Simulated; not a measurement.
# Ru4Dy2Si4, PBE: a self-consistent calculation at fixed positions

Program: an electronic-structure code (development build), plane waves with its own PAW datasets. The cell is a known structure type with other elements put in, at an estimated volume. It was generated, and needn't be a real material.

## Input

Lengths are in Å, energies in eV and positions fractional. Keys for the starting density, mixing and convergence are left out.

```yaml
crystal:
  lattice:
    - [4.16095188, 4.16095188, 0.0]
    - [6.24142782, 2.08047594, -4.76319899]
    - [2.08047594, 6.24142782, -4.76319899]
  atoms:
    - { symbol: Ru, position: [0.25, 0.0, 0.5], spin: 2.0 }
    - { symbol: Ru, position: [0.75, 0.5, 0.0], spin: -2.0 }
    - { symbol: Ru, position: [0.25, 0.5, 0.0], spin: 2.0 }
    - { symbol: Ru, position: [0.75, 0.0, 0.5], spin: -2.0 }
    - { symbol: Dy, position: [0.0, 0.0, 0.0], spin: 5.0 }
    - { symbol: Dy, position: [0.5, 0.5, 0.5], spin: -5.0 }
    - { symbol: Si, position: [0.25, 0.125, 0.125] }
    - { symbol: Si, position: [0.75, 0.625, 0.625] }
    - { symbol: Si, position: [0.25, 0.375, 0.375] }
    - { symbol: Si, position: [0.75, 0.875, 0.875] }
kpoints:
  mp_grid: { grid: [5, 4, 4], shift: [0.5, 0.5, 0.5] }
magnetization:
  spin_polarized: true
scf:
  occupations: { method: fermi_dirac }
hamiltonian:
  pseudopotentials: { kind: paw }
  xc: pbe
basis:
  ecutwfc: 420
```

## Result

- Free energy: -47277.3425 eV per cell, -4727.7343 eV per atom (its zero depends on the PAW datasets)
- Energy extrapolated to zero smearing: -47277.1260 eV per cell
- Valence electrons: 120
- k-points at the start of the run: 40 (the crystal's symmetry wasn't imposed)
- Spin: collinear
- Total spin moment of the cell: about 0.0 μB

Electrons near each atom are the smooth valence density's integral over a sphere (radii in Å: Ru 1.40, Dy 1.40, Si 1.40). The spheres may overlap, only waves up to 11 Å⁻¹ are summed, and the values aren't ionic charges. The spin moments are the program's own, from other spheres that don't overlap.

| Atom | Electrons | Spin moment, μB |
|---|---|---|
| Ru 1 | 15.44 | 0.00 |
| Ru 2 | 15.44 | 0.00 |
| Ru 3 | 15.44 | 0.00 |
| Ru 4 | 15.44 | 0.00 |
| Dy 5 | 17.79 | 4.74 |
| Dy 6 | 17.79 | -4.74 |
| Si 7 | 3.99 | 0.00 |
| Si 8 | 3.99 | 0.00 |
| Si 9 | 3.99 | 0.00 |
| Si 10 | 3.99 | 0.00 |

Long-wave Fourier components of the smooth valence density, as its integral over the cell times exp(-iG·r), in electrons:

| h k l | d, Å | Re | Im |
|---|---|---|---|
| 0 1 1 | 4.763 | -19.8 | 0.00 |
| 1 0 1 | 3.813 | 24.0 | 0.00 |
| 1 1 0 | 3.813 | 24.0 | 0.00 |
| 1 1 2 | 3.813 | 24.0 | 0.00 |
| 1 2 1 | 3.813 | 24.0 | 0.00 |
| 0 1 -1 | 2.942 | -9.11 | 0.00 |
| 2 2 2 | 2.942 | -9.13 | 0.00 |
| 1 0 -1 | 2.524 | 23.5 | 0.00 |
| 1 2 3 | 2.524 | 23.5 | 0.00 |
| 1 3 2 | 2.524 | 23.5 | 0.00 |
| 1 -1 0 | 2.524 | 23.5 | 0.00 |
| 0 0 2 | 2.503 | 53.5 | 0.00 |
| 0 2 0 | 2.503 | 53.5 | 0.00 |
| 2 1 1 | 2.503 | 53.5 | 0.00 |

This state isn't known to be the ground state. An open f shell has many self-consistent states, and a run often ends in a higher one.
